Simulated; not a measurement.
# KAg2PS4, PBE: a self-consistent calculation at fixed positions

Program: an electronic-structure code (development build), plane waves with its own PAW datasets. The cell is strained, with displaced atoms. It was generated, and needn't be a real material.

## Input

Lengths are in Å, energies in eV and positions fractional. Keys for the starting density, mixing and convergence are left out.

```yaml
crystal:
  lattice:
    - [-3.390168, 3.393803, 4.194733]
    - [3.399906, -3.380406, 4.191756]
    - [3.372421, 3.362659, -4.183833]
  atoms:
    - { symbol: K, position: [0.473585, 0.495162, 0.017594] }
    - { symbol: Ag, position: [0.714584, 0.220123, 0.470662] }
    - { symbol: Ag, position: [0.262357, 0.805997, 0.526963] }
    - { symbol: P, position: [0.986888, 0.011455, 0.979818] }
    - { symbol: S, position: [0.34347, 0.325168, 0.361504] }
    - { symbol: S, position: [0.705442, 0.053309, 0.057757] }
    - { symbol: S, position: [0.958176, 0.968859, 0.626523] }
    - { symbol: S, position: [0.981204, 0.634654, 0.933114] }
kpoints:
  mp_grid: { grid: [4, 4, 4], shift: [0.0, 0.5, 0.5] }
magnetization:
  spin_polarized: false
scf:
  occupations: { method: fermi_dirac }
  lower_state_search: "off"
hamiltonian:
  pseudopotentials: { kind: paw }
  xc: pbe
basis:
  ecutwfc: 420
```

## Result

- Free energy: -21085.6469 eV per cell, -2635.7059 eV per atom (its zero depends on the PAW datasets)
- Energy extrapolated to zero smearing: -21085.6466 eV per cell
- Valence electrons: 76
- k-points at the start of the run: 32
- Spin: not polarised

Electrons near each atom are the smooth valence density's integral over a sphere (radii in Å: K 1.40, Ag 1.40, P 1.39, S 1.32). The spheres may overlap, only waves up to 11 Å⁻¹ are summed, and the values aren't ionic charges.

| Atom | Electrons |
|---|---|
| K 1 | 7.83 |
| Ag 2 | 18.18 |
| Ag 3 | 17.87 |
| P 4 | 5.06 |
| S 5 | 5.34 |
| S 6 | 5.50 |
| S 7 | 5.48 |
| S 8 | 5.28 |

Long-wave Fourier components of the smooth valence density, as the integral over the cell of the density times exp(-iG·r), in electrons:

| h k l | d, Å | Re | Im |
|---|---|---|---|
| 0 1 0 | 5.275 | 8.64 | -2.42 |
| 1 0 0 | 5.270 | -3.28 | 1.04 |
| 1 0 -1 | 5.263 | -0.34 | -3.30 |
| 0 1 -1 | 5.253 | -1.52 | 0.36 |
| 1 -1 0 | 4.796 | -17.7 | -3.73 |
| 0 0 1 | 4.771 | -19.2 | -0.59 |
| 1 1 -1 | 4.193 | -26.0 | 2.10 |
| 1 -1 -1 | 3.386 | 24.2 | 5.61 |
| 1 -1 1 | 3.378 | 28.4 | 4.97 |
| 2 0 -1 | 3.158 | 31.2 | -2.24 |
| 0 2 -1 | 3.156 | 30.4 | -12.5 |
| 1 1 0 | 3.156 | 29.9 | 9.33 |
| 1 1 -2 | 3.143 | 32.0 | 9.60 |
| 1 -2 0 | 2.853 | -13.4 | 3.40 |

This state isn't known to be the ground state.
